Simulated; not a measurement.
# P8Tm2, PBE: a self-consistent calculation at fixed positions

Program: an electronic-structure code (development build), plane waves with its own PAW datasets. The cell is a known structure type with other elements put in, then strained and with its atoms displaced. It was generated, and needn't be a real material.

## Input

Lengths are in Å, energies in eV and positions fractional. Keys for the starting density, mixing and convergence are left out.

```yaml
crystal:
  lattice:
    - [6.385378, 0.022988, 0.014109]
    - [0.022988, 6.425835, -0.056963]
    - [0.009203, -0.037155, 4.224317]
  atoms:
    - { symbol: P, position: [0.368447, 0.86988, 0.502225] }
    - { symbol: P, position: [0.138788, 0.366089, 0.506558] }
    - { symbol: P, position: [0.635707, 0.139607, 0.503272] }
    - { symbol: P, position: [0.863949, 0.629673, 0.5005] }
    - { symbol: Tm, position: [0.997926, 0.004245, 0.004741] }
    - { symbol: Tm, position: [0.509438, 0.497728, 0.006559] }
    - { symbol: P, position: [0.166878, 0.656041, 0.499511] }
    - { symbol: P, position: [0.340104, 0.166373, 0.499085] }
    - { symbol: P, position: [0.828991, 0.338787, 0.490388] }
    - { symbol: P, position: [0.663919, 0.827046, 0.501302] }
kpoints:
  mp_grid: { grid: [3, 3, 4], shift: [0.0, 0.0, 0.5] }
magnetization:
  spin_polarized: false
scf:
  occupations: { method: fermi_dirac }
  lower_state_search: "off"
hamiltonian:
  pseudopotentials: { kind: paw }
  xc: pbe
basis:
  ecutwfc: 420
```

## Result

- Free energy: -31854.0178 eV per cell, -3185.4018 eV per atom (its zero depends on the PAW datasets)
- Energy extrapolated to zero smearing: -31853.6445 eV per cell
- Valence electrons: 86
- k-points at the start of the run: 18
- Spin: not polarised

Electrons near each atom are the smooth valence density's integral over a sphere (radii in Å: P 1.39, Tm 1.40). The spheres may overlap, only waves up to 11 Å⁻¹ are summed, and the values aren't ionic charges.

| Atom | Electrons |
|---|---|
| P 1 | 6.15 |
| P 2 | 6.23 |
| P 3 | 6.24 |
| P 4 | 6.32 |
| Tm 5 | 20.83 |
| Tm 6 | 20.85 |
| P 7 | 6.11 |
| P 8 | 6.27 |
| P 9 | 6.25 |
| P 10 | 6.16 |

Long-wave Fourier components of the smooth valence density, as its integral over the cell times exp(-iG·r), in electrons:

| h k l | d, Å | Re | Im |
|---|---|---|---|
| 0 1 0 | 6.425 | -0.61 | -1.08 |
| 1 0 0 | 6.385 | -0.42 | 1.64 |
| 1 1 0 | 4.545 | 28.8 | -1.15 |
| 1 -1 0 | 4.513 | 28.8 | -0.86 |
| 0 0 1 | 4.224 | 12.7 | -1.27 |
| 0 1 -1 | 3.558 | 0.47 | -0.82 |
| 1 0 1 | 3.530 | 0.52 | 1.28 |
| 1 0 -1 | 3.515 | 0.11 | 1.01 |
| 0 1 1 | 3.501 | 0.28 | -0.29 |
| 0 2 0 | 3.212 | 28.1 | -0.54 |
| 2 0 0 | 3.193 | 27.6 | -1.52 |
| 1 1 -1 | 3.109 | 37.7 | 0.37 |
| 1 -1 1 | 3.108 | 37.3 | -1.46 |
| 1 1 1 | 3.080 | 37.2 | -2.22 |

This state isn't known to be the ground state.
